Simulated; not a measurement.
# BiRb2NaO6, r2SCAN: a self-consistent calculation at fixed positions

Program: an electronic-structure code (development build), plane waves with its own PAW datasets. The cell is a known structure type with other elements put in, at an estimated volume. It was generated, and needn't be a real material.

## Input

Lengths are in Å, energies in eV and positions fractional. Keys for the starting density, mixing and convergence are left out.

```yaml
crystal:
  lattice:
    - [0.0, 4.380723, 4.380723]
    - [4.380723, 0.0, 4.380723]
    - [4.380723, 4.380723, 0.0]
  atoms:
    - { symbol: Bi, position: [0.0, 0.0, 0.0] }
    - { symbol: Rb, position: [0.25, 0.25, 0.25] }
    - { symbol: Rb, position: [0.75, 0.75, 0.75] }
    - { symbol: Na, position: [0.5, 0.5, 0.5] }
    - { symbol: O, position: [0.76, 0.24, 0.24] }
    - { symbol: O, position: [0.24, 0.76, 0.24] }
    - { symbol: O, position: [0.24, 0.76, 0.76] }
    - { symbol: O, position: [0.76, 0.24, 0.76] }
    - { symbol: O, position: [0.24, 0.24, 0.76] }
    - { symbol: O, position: [0.76, 0.76, 0.24] }
kpoints:
  mp_grid: { grid: [4, 4, 4], shift: [0.0, 0.0, 0.0] }
magnetization:
  spin_polarized: false
scf:
  occupations: { method: gaussian, width: 0.1625 }
  lower_state_search: "off"
hamiltonian:
  pseudopotentials: { kind: paw }
  xc: r2scan
basis:
  ecutwfc: 500
```

## Result

- Free energy: -23857.7147 eV per cell, -2385.7715 eV per atom (its zero depends on the PAW datasets)
- Energy extrapolated to zero smearing: -23857.6211 eV per cell
- Valence electrons: 78
- k-points at the start of the run: 8
- Spin: not polarised

Electrons near each atom are the smooth valence density's integral over a sphere (radii in Å: Bi 1.40, Rb 1.40, Na 1.40, O 0.95). The spheres may overlap, only waves up to 11 Å⁻¹ are summed, and the values aren't ionic charges.

| Atom | Electrons |
|---|---|
| Bi 1 | 13.13 |
| Rb 2 | 7.47 |
| Rb 3 | 7.47 |
| Na 4 | 8.54 |
| O 5 | 5.47 |
| O 6 | 5.47 |
| O 7 | 5.47 |
| O 8 | 5.47 |
| O 9 | 5.47 |
| O 10 | 5.47 |

Long-wave Fourier components of the smooth valence density, as its integral over the cell times exp(-iG·r), in electrons:

| h k l | d, Å | Re | Im |
|---|---|---|---|
| 0 0 1 | 5.058 | 5.52 | 0.00 |
| 0 1 0 | 5.058 | 5.52 | 0.00 |
| 1 0 0 | 5.058 | 5.52 | 0.00 |
| 1 1 1 | 5.058 | 5.52 | 0.00 |
| 0 1 1 | 4.381 | 16.7 | 0.00 |
| 1 0 1 | 4.381 | 16.7 | 0.00 |
| 1 1 0 | 4.381 | 16.7 | 0.00 |
| 0 1 -1 | 3.098 | 14.5 | 0.00 |
| 1 0 -1 | 3.098 | 14.5 | 0.00 |
| 1 1 2 | 3.098 | 14.5 | 0.00 |
| 1 2 1 | 3.098 | 14.5 | 0.00 |
| 1 -1 0 | 3.098 | 14.5 | 0.00 |
| 2 1 1 | 3.098 | 14.5 | 0.00 |
| 0 1 2 | 2.642 | -0.03 | 0.00 |

This state isn't known to be the ground state.
